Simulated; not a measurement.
# F6VHf, r2SCAN with spin-orbit coupling: a self-consistent calculation at fixed positions

Program: an electronic-structure code (development build), plane waves with its own PAW datasets. The cell matches entry 1532184 of the Crystallography Open Database, at 1.041 times its volume per atom.

## Input

Lengths are in Å, energies in eV and positions fractional. Keys for the starting density, mixing and convergence are left out.

```yaml
crystal:
  lattice:
    - [0.0, 4.074675, 4.074675]
    - [4.074675, 0.0, 4.074675]
    - [4.074675, 4.074675, 0.0]
  atoms:
    - { symbol: F, position: [0.24491, 0.24491, 0.75509] }
    - { symbol: F, position: [0.75509, 0.75509, 0.24491] }
    - { symbol: F, position: [0.75509, 0.24491, 0.24491] }
    - { symbol: F, position: [0.24491, 0.75509, 0.75509] }
    - { symbol: F, position: [0.24491, 0.75509, 0.24491] }
    - { symbol: F, position: [0.75509, 0.24491, 0.75509] }
    - { symbol: V, position: [0.5, 0.5, 0.5], spin: 2, spin_axis: [0.70711, 0.70711, 0.0] }
    - { symbol: Hf, position: [0.0, 0.0, 0.0] }
kpoints:
  mp_grid: { grid: [4, 4, 4], shift: [0.0, 0.0, 0.0] }
magnetization:
  noncollinear: true
  spin_orbit: true
scf:
  occupations: { method: fermi_dirac, width: 0.0292 }
hamiltonian:
  pseudopotentials: { kind: paw_fr }
  xc: r2scan
basis:
  ecutwfc: 500
```

## Result

- Free energy: -23494.0696 eV per cell, -2936.7587 eV per atom (its zero depends on the PAW datasets)
- Energy extrapolated to zero smearing: -23494.0696 eV per cell
- Valence electrons: 81
- k-points at the start of the run: 18
- Spin: spinor wavefunctions
- Total spin moment of the cell: about (2.1, 2.1, 0.0) μB

Electrons near each atom are the smooth valence density's integral over a sphere (radii in Å: F 0.96, V 1.40, Hf 1.40). The spheres may overlap, only waves up to 11 Å⁻¹ are summed, and the values aren't ionic charges. The spin moments are the program's own, under a smooth weight round each atom that overlaps its neighbours', so an atom can show some of a neighbour's spin and they needn't add up to the total.

| Atom | Electrons | Spin moment (x, y, z), μB |
|---|---|---|
| F 1 | 6.79 | 0.07, 0.07, 0.00 |
| F 2 | 6.79 | 0.07, 0.07, 0.00 |
| F 3 | 6.79 | 0.07, 0.07, 0.00 |
| F 4 | 6.79 | 0.07, 0.07, 0.00 |
| F 5 | 6.79 | 0.07, 0.07, 0.00 |
| F 6 | 6.79 | 0.07, 0.07, 0.00 |
| V 7 | 12.16 | 1.73, 1.73, 0.00 |
| Hf 8 | 24.47 | 0.02, 0.02, 0.00 |

Long-wave Fourier components of the smooth valence density, as its integral over the cell times exp(-iG·r), in electrons:

| h k l | d, Å | Re | Im |
|---|---|---|---|
| 0 0 1 | 4.705 | 12.0 | 0.00 |
| 0 1 0 | 4.705 | 12.0 | 0.00 |
| 1 0 0 | 4.705 | 12.0 | 0.00 |
| 1 1 1 | 4.705 | 12.0 | 0.00 |
| 0 1 1 | 4.075 | 42.4 | 0.00 |
| 1 0 1 | 4.075 | 42.4 | 0.00 |
| 1 1 0 | 4.075 | 42.4 | 0.00 |
| 0 1 -1 | 2.881 | 14.2 | 0.00 |
| 1 0 -1 | 2.881 | 14.2 | 0.00 |
| 1 1 2 | 2.881 | 14.2 | 0.00 |
| 1 2 1 | 2.881 | 14.2 | 0.00 |
| 1 -1 0 | 2.881 | 14.2 | 0.00 |
| 2 1 1 | 2.881 | 14.2 | 0.00 |
| 0 1 2 | 2.457 | 7.47 | 0.00 |

This state isn't known to be the ground state.
